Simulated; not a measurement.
# C, r2SCAN: a self-consistent calculation at fixed positions

Program: an electronic-structure code (development build), plane waves with its own PAW datasets. The system is an isolated atom, molecule or cluster in a periodic box.

## Input

Lengths are in Å, energies in eV and positions fractional. Keys for the starting density, mixing and convergence are left out.

```yaml
crystal:
  lattice:
    - [9.014801, 0.0, 0.0]
    - [0.0, 8.909737, 0.0]
    - [0.0, 0.0, 8.915589]
  atoms:
    - { symbol: C, position: [0.5, 0.5, 0.5], spin: 2.0 }
kpoints:
  mp_grid: { grid: [1, 1, 1], shift: [0.0, 0.0, 0.0] }
magnetization:
  spin_polarized: true
scf:
  occupations: { method: fermi_dirac }
hamiltonian:
  pseudopotentials: { kind: paw }
  xc: r2scan
basis:
  ecutwfc: 500
```

## Result

- Free energy: -244.0542 eV per cell, -244.0542 eV per atom (its zero depends on the PAW datasets)
- Energy extrapolated to zero smearing: -244.0537 eV per cell
- Valence electrons: 4
- k-points at the start of the run: 1 (the crystal's symmetry wasn't imposed)
- Spin: collinear
- Total spin moment of the cell: about 2.0 μB

Electrons near each atom are the smooth valence density's integral over a sphere (radii in Å: C 1.06). The spheres may overlap, only waves up to 11 Å⁻¹ are summed, and the values aren't ionic charges. The spin moments are the program's own, from other spheres that don't overlap.

| Atom | Electrons | Spin moment, μB |
|---|---|---|
| C 1 | 2.90 | 2.00 |

Long-wave Fourier components of the smooth valence density, as its integral over the cell times exp(-iG·r), in electrons:

| h k l | d, Å | Re | Im |
|---|---|---|---|
| 1 0 0 | 9.015 | -3.70 | 0.00 |
| 0 0 1 | 8.916 | -3.68 | 0.00 |
| 0 1 0 | 8.910 | -3.71 | 0.00 |
| 1 0 1 | 6.339 | 3.38 | 0.00 |
| 1 0 -1 | 6.339 | 3.46 | 0.00 |
| 1 1 0 | 6.337 | 3.38 | 0.00 |
| 1 -1 0 | 6.337 | 3.52 | 0.00 |
| 0 1 1 | 6.302 | 3.48 | 0.00 |
| 0 1 -1 | 6.302 | 3.38 | 0.00 |
| 1 1 1 | 5.165 | -3.13 | 0.00 |
| 1 1 -1 | 5.165 | -3.11 | 0.00 |
| 1 -1 1 | 5.165 | -3.17 | 0.00 |
| 1 -1 -1 | 5.165 | -3.33 | 0.00 |
| 2 0 0 | 4.507 | 2.98 | 0.00 |

This state isn't known to be the ground state.
